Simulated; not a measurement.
# FCl2O2, r2SCAN: a self-consistent calculation at fixed positions

Program: an electronic-structure code (development build), plane waves with its own PAW datasets. The cell is a known structure type with other elements put in, at an estimated volume. It was generated, and needn't be a real material.

## Input

Lengths are in Å, energies in eV and positions fractional. Keys for the starting density, mixing and convergence are left out.

```yaml
crystal:
  lattice:
    - [0.0, 3.434314, 0.0]
    - [3.296674, 0.0, 0.0]
    - [1.648337, 1.717157, -7.312198]
  atoms:
    - { symbol: F, position: [0.0, 0.0, 0.0] }
    - { symbol: Cl, position: [0.16072, 0.16072, 0.67856] }
    - { symbol: Cl, position: [0.83928, 0.83928, 0.32144] }
    - { symbol: O, position: [0.5, 0.0, 0.0] }
    - { symbol: O, position: [0.0, 0.5, 0.0] }
kpoints:
  mp_grid: { grid: [5, 6, 3], shift: [0.5, 0.5, 0.5] }
magnetization:
  spin_polarized: false
scf:
  occupations: { method: fermi_dirac }
  lower_state_search: "off"
hamiltonian:
  pseudopotentials: { kind: paw }
  xc: r2scan
basis:
  ecutwfc: 500
```

## Result

- Free energy: -4095.9784 eV per cell, -819.1957 eV per atom (its zero depends on the PAW datasets)
- Energy extrapolated to zero smearing: -4095.8204 eV per cell
- Valence electrons: 33
- k-points at the start of the run: 45
- Spin: not polarised

Electrons near each atom are the smooth valence density's integral over a sphere (radii in Å: F 0.96, Cl 1.28, O 0.95). The spheres may overlap, only waves up to 11 Å⁻¹ are summed, and the values aren't ionic charges.

| Atom | Electrons |
|---|---|
| F 1 | 6.66 |
| Cl 2 | 5.83 |
| Cl 3 | 5.83 |
| O 4 | 5.24 |
| O 5 | 5.27 |

Long-wave Fourier components of the smooth valence density, as its integral over the cell times exp(-iG·r), in electrons:

| h k l | d, Å | Re | Im |
|---|---|---|---|
| 0 0 1 | 7.312 | 12.5 | 0.00 |
| 0 0 2 | 3.656 | 9.67 | 0.00 |
| 1 0 0 | 3.343 | 9.40 | 0.00 |
| 1 0 1 | 3.343 | 9.40 | 0.00 |
| 0 1 0 | 3.216 | 9.18 | 0.00 |
| 0 1 1 | 3.216 | 9.18 | 0.00 |
| 1 0 2 | 2.808 | -1.15 | 0.00 |
| 1 0 -1 | 2.808 | -1.15 | 0.00 |
| 0 1 2 | 2.731 | -0.97 | 0.00 |
| 0 1 -1 | 2.731 | -0.97 | 0.00 |
| 0 0 3 | 2.437 | 16.1 | 0.00 |
| 1 1 1 | 2.378 | 1.79 | 0.00 |
| 1 -1 0 | 2.378 | 1.79 | 0.00 |
| 1 1 0 | 2.262 | -4.04 | 0.00 |

This state isn't known to be the ground state.
